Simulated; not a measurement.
# Pu2Pd6, PBE: a self-consistent calculation at fixed positions

Program: an electronic-structure code (development build), plane waves with its own PAW datasets. The cell matches entry 1522321 of the Crystallography Open Database, at 1.006 times its volume per atom.

## Input

Lengths are in Å, energies in eV and positions fractional. Keys for the starting density, mixing and convergence are left out.

```yaml
crystal:
  lattice:
    - [4.08567881, 0.0, 4.08567881]
    - [0.0, 4.08567881, 0.0]
    - [4.08567881, 0.0, -4.08567881]
  atoms:
    - { symbol: Pu, position: [0.0, 0.0, 0.0], spin: 5.0 }
    - { symbol: Pu, position: [0.5, 0.0, 0.5], spin: 5.0 }
    - { symbol: Pd, position: [0.25, 0.5, 0.75], spin: 1.0 }
    - { symbol: Pd, position: [0.75, 0.5, 0.25], spin: 1.0 }
    - { symbol: Pd, position: [0.0, 0.0, 0.5], spin: 1.0 }
    - { symbol: Pd, position: [0.5, 0.0, 0.0], spin: 1.0 }
    - { symbol: Pd, position: [0.25, 0.5, 0.25], spin: 1.0 }
    - { symbol: Pd, position: [0.75, 0.5, 0.75], spin: 1.0 }
kpoints:
  mp_grid: { grid: [3, 5, 3], shift: [0.5, 0.5, 0.5] }
magnetization:
  spin_polarized: true
scf:
  occupations: { method: fermi_dirac, width: 0.0103 }
hamiltonian:
  pseudopotentials: { kind: paw }
  xc: pbe
basis:
  ecutwfc: 420
```

## Result

- Free energy: -71985.2488 eV per cell, -8998.1561 eV per atom (its zero depends on the PAW datasets)
- Energy extrapolated to zero smearing: -71985.2471 eV per cell
- Valence electrons: 140
- k-points at the start of the run: 23 (the crystal's symmetry wasn't imposed)
- Spin: collinear
- Total spin moment of the cell: about 8.9 μB

Electrons near each atom are the smooth valence density's integral over a sphere (radii in Å: Pu 1.40, Pd 1.40). The spheres may overlap, only waves up to 11 Å⁻¹ are summed, and the values aren't ionic charges. The spin moments are the program's own, from other spheres that don't overlap.

| Atom | Electrons | Spin moment, μB |
|---|---|---|
| Pu 1 | 13.43 | 4.44 |
| Pu 2 | 13.43 | 4.44 |
| Pd 3 | 17.40 | -0.07 |
| Pd 4 | 17.40 | -0.07 |
| Pd 5 | 17.40 | -0.07 |
| Pd 6 | 17.40 | -0.07 |
| Pd 7 | 17.40 | -0.07 |
| Pd 8 | 17.40 | -0.07 |

Long-wave Fourier components of the smooth valence density, as the integral over the cell of the density times exp(-iG·r), in electrons:

| h k l | d, Å | Re | Im |
|---|---|---|---|
| 0 1 0 | 4.086 | -7.71 | 0.00 |
| 1 0 1 | 4.086 | -7.73 | 0.00 |
| 1 0 -1 | 4.086 | -7.73 | 0.00 |
| 0 0 2 | 2.889 | -8.48 | 0.00 |
| 1 1 1 | 2.889 | -8.47 | 0.00 |
| 1 1 -1 | 2.889 | -8.46 | 0.00 |
| 1 -1 1 | 2.889 | -8.46 | 0.00 |
| 1 -1 -1 | 2.889 | -8.47 | 0.00 |
| 2 0 0 | 2.889 | -8.47 | 0.00 |
| 0 1 2 | 2.359 | 65.3 | 0.00 |
| 0 1 -2 | 2.359 | 65.3 | 0.00 |
| 2 1 0 | 2.359 | 65.3 | 0.00 |
| 2 -1 0 | 2.359 | 65.3 | 0.00 |
| 0 2 0 | 2.043 | 53.0 | 0.00 |

This state isn't known to be the ground state. An open f shell has many self-consistent states, and a run often ends in a higher one.
